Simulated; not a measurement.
# Zr2Te2Ge2, HSE06: a self-consistent calculation at fixed positions

Program: an electronic-structure code (development build), plane waves with its own PAW datasets. The cell matches entry 1538437 of the Crystallography Open Database, at 1.035 times its volume per atom.

## Input

Lengths are in Å, energies in eV and positions fractional. Keys for the starting density, mixing and convergence are left out.

```yaml
crystal:
  lattice:
    - [3.874477, 0.0, 0.0]
    - [0.0, 3.874477, 0.0]
    - [0.0, 0.0, 8.699869]
  atoms:
    - { symbol: Zr, position: [0.0, 0.5, 0.244] }
    - { symbol: Zr, position: [0.5, 0.0, 0.756] }
    - { symbol: Te, position: [0.0, 0.5, 0.623] }
    - { symbol: Te, position: [0.5, 0.0, 0.377] }
    - { symbol: Ge, position: [0.0, 0.0, 0.0] }
    - { symbol: Ge, position: [0.5, 0.5, 0.0] }
kpoints:
  mp_grid: { grid: [3, 3, 1], shift: [0, 0, 0] }
magnetization:
  spin_polarized: false
scf:
  occupations: { method: fermi_dirac }
hamiltonian:
  pseudopotentials: { kind: paw }
  xc: hse06
basis:
  ecutwfc: 420
```

## Result

The hybrid ran on the mesh above. Its free energy and density were then corrected to a 5×5×2 mesh, by adding the change that a PBE run showed between the two meshes.

- Free energy: -30937.9702 eV per cell, -5156.3284 eV per atom (its zero depends on the PAW datasets)
- Valence electrons: 84
- k-points at the start of the run: 3
- Spin: not polarised

Electrons near each atom are the smooth valence density's integral over a sphere (radii in Å: Zr 1.40, Te 1.40, Ge 1.40). The spheres may overlap, only waves up to 11 Å⁻¹ are summed, and the values aren't ionic charges.

| Atom | Electrons |
|---|---|
| Zr 1 | 9.95 |
| Zr 2 | 9.95 |
| Te 3 | 14.27 |
| Te 4 | 14.27 |
| Ge 5 | 13.04 |
| Ge 6 | 13.04 |

Long-wave Fourier components of the smooth valence density, as its integral over the cell times exp(-iG·r), in electrons:

| h k l | d, Å | Re | Im |
|---|---|---|---|
| 0 0 1 | 8.700 | 6.12 | 0.00 |
| 0 0 2 | 4.350 | 7.20 | 0.00 |
| 0 1 1 | 3.539 | 0.00 | -1.06 |
| 0 1 -1 | 3.539 | 0.00 | 1.06 |
| 1 0 1 | 3.539 | 0.00 | 1.06 |
| 1 0 -1 | 3.539 | 0.00 | -1.06 |
| 0 0 3 | 2.900 | 29.8 | 0.00 |
| 0 1 2 | 2.893 | 0.00 | 19.1 |
| 0 1 -2 | 2.893 | 0.00 | -19.1 |
| 1 0 2 | 2.893 | 0.00 | -19.1 |
| 1 0 -2 | 2.893 | 0.00 | 19.1 |
| 1 1 0 | 2.740 | -9.37 | 0.00 |
| 1 -1 0 | 2.740 | -9.37 | 0.00 |
| 1 1 1 | 2.613 | 29.2 | 0.00 |

This state isn't known to be the ground state.
